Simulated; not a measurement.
# Al2H8Na2, PBE: a self-consistent calculation at fixed positions

Program: an electronic-structure code (development build), plane waves with its own PAW datasets. The cell is a slab in vacuum. It was generated, and needn't be a real material.

## Input

Lengths are in Å, energies in eV and positions fractional. Keys for the starting density, mixing and convergence are left out.

```yaml
crystal:
  lattice:
    - [6.414199, 0.0, 0.0]
    - [-2.422778, 5.925017, 0.0]
    - [0.0, 0.0, 15.120398]
  atoms:
    - { symbol: Al, position: [0.853183, 0.415745, 0.209651] }
    - { symbol: Al, position: [0.84353, 0.895751, 0.102709] }
    - { symbol: H, position: [0.97618, 0.380282, 0.128116] }
    - { symbol: H, position: [0.746191, 0.635169, 0.076662] }
    - { symbol: H, position: [0.382948, 0.77228, 0.076457] }
    - { symbol: H, position: [0.111852, 0.009585, 0.125175] }
    - { symbol: H, position: [0.71353, 0.937237, 0.178802] }
    - { symbol: H, position: [0.449138, 0.161711, 0.001495] }
    - { symbol: H, position: [0.822516, 0.023343, 0.01714] }
    - { symbol: H, position: [0.577716, 0.298282, 0.189936] }
    - { symbol: Na, position: [0.347558, 0.908805, 0.214259] }
    - { symbol: Na, position: [0.349676, 0.393642, 0.099218] }
kpoints:
  mp_grid: { grid: [3, 3, 1], shift: [0.5, 0.0, 0.0] }
magnetization:
  spin_polarized: false
scf:
  occupations: { method: fermi_dirac }
  lower_state_search: "off"
hamiltonian:
  pseudopotentials: { kind: paw }
  xc: pbe
basis:
  ecutwfc: 420
```

## Result

- Free energy: -4168.9386 eV per cell, -347.4115 eV per atom (its zero depends on the PAW datasets)
- Energy extrapolated to zero smearing: -4168.8350 eV per cell
- Valence electrons: 32
- k-points at the start of the run: 5
- Spin: not polarised

Electrons near each atom are the smooth valence density's integral over a sphere (radii in Å: Al 1.40, H 0.66, Na 1.40). The spheres may overlap, only waves up to 11 Å⁻¹ are summed, and the values aren't ionic charges.

| Atom | Electrons |
|---|---|
| Al 1 | 2.04 |
| Al 2 | 2.68 |
| H 3 | 0.70 |
| H 4 | 0.68 |
| H 5 | 0.53 |
| H 6 | 0.69 |
| H 7 | 0.73 |
| H 8 | 0.47 |
| H 9 | 0.68 |
| H 10 | 0.67 |
| Na 11 | 8.18 |
| Na 12 | 8.21 |

Long-wave Fourier components of the smooth valence density, as the integral over the cell of the density times exp(-iG·r), in electrons:

| h k l | d, Å | Re | Im |
|---|---|---|---|
| 0 0 1 | 15.120 | 18.2 | -22.2 |
| 0 0 2 | 7.560 | -4.32 | -20.1 |
| 1 0 0 | 5.937 | -7.60 | -8.00 |
| 0 1 0 | 5.925 | 2.21 | -0.85 |
| 1 0 1 | 5.526 | -10.7 | 1.51 |
| 1 0 -1 | 5.526 | 2.46 | -9.55 |
| 0 1 1 | 5.517 | -0.29 | -5.23 |
| 0 1 -1 | 5.517 | -2.05 | 0.35 |
| 1 -1 0 | 5.320 | 0.38 | -0.91 |
| 0 0 3 | 5.040 | -10.0 | -4.67 |
| 1 -1 1 | 5.018 | 3.45 | 4.51 |
| 1 -1 -1 | 5.018 | 7.14 | -1.69 |
| 1 0 2 | 4.669 | -4.14 | 7.45 |
| 1 0 -2 | 4.669 | 7.77 | -1.85 |

This state isn't known to be the ground state.
